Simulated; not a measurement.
# V2Cu4O6, r2SCAN: a self-consistent calculation at fixed positions

Program: an electronic-structure code (development build), plane waves with its own PAW datasets. The cell is a known structure type with other elements put in, at an estimated volume. It was generated, and needn't be a real material.

## Input

Lengths are in Å, energies in eV and positions fractional. Keys for the starting density, mixing and convergence are left out.

```yaml
crystal:
  lattice:
    - [3.98847757, 0.0, 0.0]
    - [0.0, 9.32306653, 0.0]
    - [0.0, 0.0, 3.18081054]
  atoms:
    - { symbol: V, position: [0.25, 0.25, 0.369] }
    - { symbol: V, position: [0.75, 0.75, 0.631] }
    - { symbol: Cu, position: [0.75, 0.086, 0.82] }
    - { symbol: Cu, position: [0.75, 0.414, 0.82] }
    - { symbol: Cu, position: [0.25, 0.914, 0.18] }
    - { symbol: Cu, position: [0.25, 0.586, 0.18] }
    - { symbol: O, position: [0.75, 0.25, 0.453] }
    - { symbol: O, position: [0.25, 0.75, 0.547] }
    - { symbol: O, position: [0.25, 0.094, 0.869] }
    - { symbol: O, position: [0.25, 0.406, 0.869] }
    - { symbol: O, position: [0.75, 0.906, 0.131] }
    - { symbol: O, position: [0.75, 0.594, 0.131] }
kpoints:
  mp_grid: { grid: [5, 2, 6], shift: [0.0, 0.0, 0.5] }
magnetization:
  spin_polarized: false
scf:
  occupations: { method: fermi_dirac }
  lower_state_search: "off"
hamiltonian:
  pseudopotentials: { kind: paw }
  xc: r2scan
basis:
  ecutwfc: 500
```

## Result

- Free energy: -35768.1178 eV per cell, -2980.6765 eV per atom (its zero depends on the PAW datasets)
- Energy extrapolated to zero smearing: -35767.8780 eV per cell
- Valence electrons: 138
- k-points at the start of the run: 18
- Spin: not polarised

Electrons near each atom are the smooth valence density's integral over a sphere (radii in Å: V 1.40, Cu 1.40, O 0.95). The spheres may overlap, only waves up to 11 Å⁻¹ are summed, and the values aren't ionic charges.

| Atom | Electrons |
|---|---|
| V 1 | 12.35 |
| V 2 | 12.35 |
| Cu 3 | 19.12 |
| Cu 4 | 19.12 |
| Cu 5 | 19.12 |
| Cu 6 | 19.12 |
| O 7 | 5.79 |
| O 8 | 5.79 |
| O 9 | 5.75 |
| O 10 | 5.75 |
| O 11 | 5.75 |
| O 12 | 5.75 |

Long-wave Fourier components of the smooth valence density, as its integral over the cell times exp(-iG·r), in electrons:

| h k l | d, Å | Re | Im |
|---|---|---|---|
| 0 2 0 | 4.662 | 8.21 | 0.00 |
| 1 1 0 | 3.667 | 12.5 | 0.00 |
| 1 -1 0 | 3.667 | -12.5 | 0.00 |
| 0 0 1 | 3.181 | 17.5 | 0.00 |
| 0 1 1 | 3.010 | 19.7 | 0.00 |
| 0 1 -1 | 3.010 | -19.7 | 0.00 |
| 0 2 1 | 2.627 | 32.9 | 0.00 |
| 0 2 -1 | 2.627 | 32.9 | 0.00 |
| 1 0 1 | 2.487 | -44.8 | 0.00 |
| 1 0 -1 | 2.487 | 44.8 | 0.00 |
| 1 3 0 | 2.451 | 43.9 | 0.00 |
| 1 -3 0 | 2.451 | -43.9 | 0.00 |
| 1 1 1 | 2.403 | 7.95 | 0.00 |
| 1 1 -1 | 2.403 | 7.95 | 0.00 |

This state isn't known to be the ground state.
